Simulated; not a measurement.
# LiAlO2, PBE: a self-consistent calculation at fixed positions

Program: an electronic-structure code (development build), plane waves with its own PAW datasets. The cell is strained, with displaced atoms. It was generated, and needn't be a real material.

## Input

Lengths are in Å, energies in eV and positions fractional. Keys for the starting density, mixing and convergence are left out.

```yaml
crystal:
  lattice:
    - [1.374139, 2.412348, -0.022]
    - [-1.455034, 2.459053, 0.025195]
    - [-0.052898, -1.620675, 4.740606]
  atoms:
    - { symbol: Li, position: [0.021329, 0.006855, 0.988645] }
    - { symbol: Al, position: [0.507897, 0.518999, 0.517701] }
    - { symbol: O, position: [0.252931, 0.231543, 0.69954] }
    - { symbol: O, position: [0.76913, 0.813592, 0.298749] }
kpoints:
  mp_grid: { grid: [7, 7, 4], shift: [0.5, 0.5, 0.5] }
magnetization:
  spin_polarized: false
scf:
  occupations: { method: fermi_dirac, width: 0.0213 }
  lower_state_search: "off"
hamiltonian:
  pseudopotentials: { kind: paw }
  xc: pbe
basis:
  ecutwfc: 420
```

## Result

- Free energy: -1882.5849 eV per cell, -470.6462 eV per atom (its zero depends on the PAW datasets)
- Energy extrapolated to zero smearing: -1882.5849 eV per cell
- Valence electrons: 18
- k-points at the start of the run: 98
- Spin: not polarised

Electrons near each atom are the smooth valence density's integral over a sphere (radii in Å: Li 1.40, Al 1.40, O 0.95). The spheres may overlap, only waves up to 11 Å⁻¹ are summed, and the values aren't ionic charges.

| Atom | Electrons |
|---|---|
| Li 1 | 3.29 |
| Al 2 | 4.29 |
| O 3 | 5.93 |
| O 4 | 5.85 |

Long-wave Fourier components of the smooth valence density, as the integral over the cell of the density times exp(-iG·r), in electrons:

| h k l | d, Å | Re | Im |
|---|---|---|---|
| 0 0 1 | 4.740 | -2.47 | 0.24 |
| 0 1 0 | 2.456 | 3.54 | -0.36 |
| 1 1 -1 | 2.400 | 1.53 | -0.39 |
| 0 0 2 | 2.370 | -4.37 | 0.14 |
| 1 0 0 | 2.365 | 1.93 | -0.27 |
| 0 1 -1 | 2.321 | -5.64 | 0.90 |
| 1 1 0 | 2.304 | -5.18 | 1.18 |
| 1 0 -1 | 2.303 | -5.43 | 0.20 |
| 0 1 1 | 2.063 | 6.86 | -0.67 |
| 1 1 -2 | 2.008 | 7.11 | -1.77 |
| 1 0 1 | 1.969 | 7.01 | -0.43 |
| 1 0 -2 | 1.865 | 4.50 | -0.60 |
| 1 1 1 | 1.850 | 4.66 | -0.87 |
| 0 1 -2 | 1.843 | 3.46 | -0.53 |

This state isn't known to be the ground state.
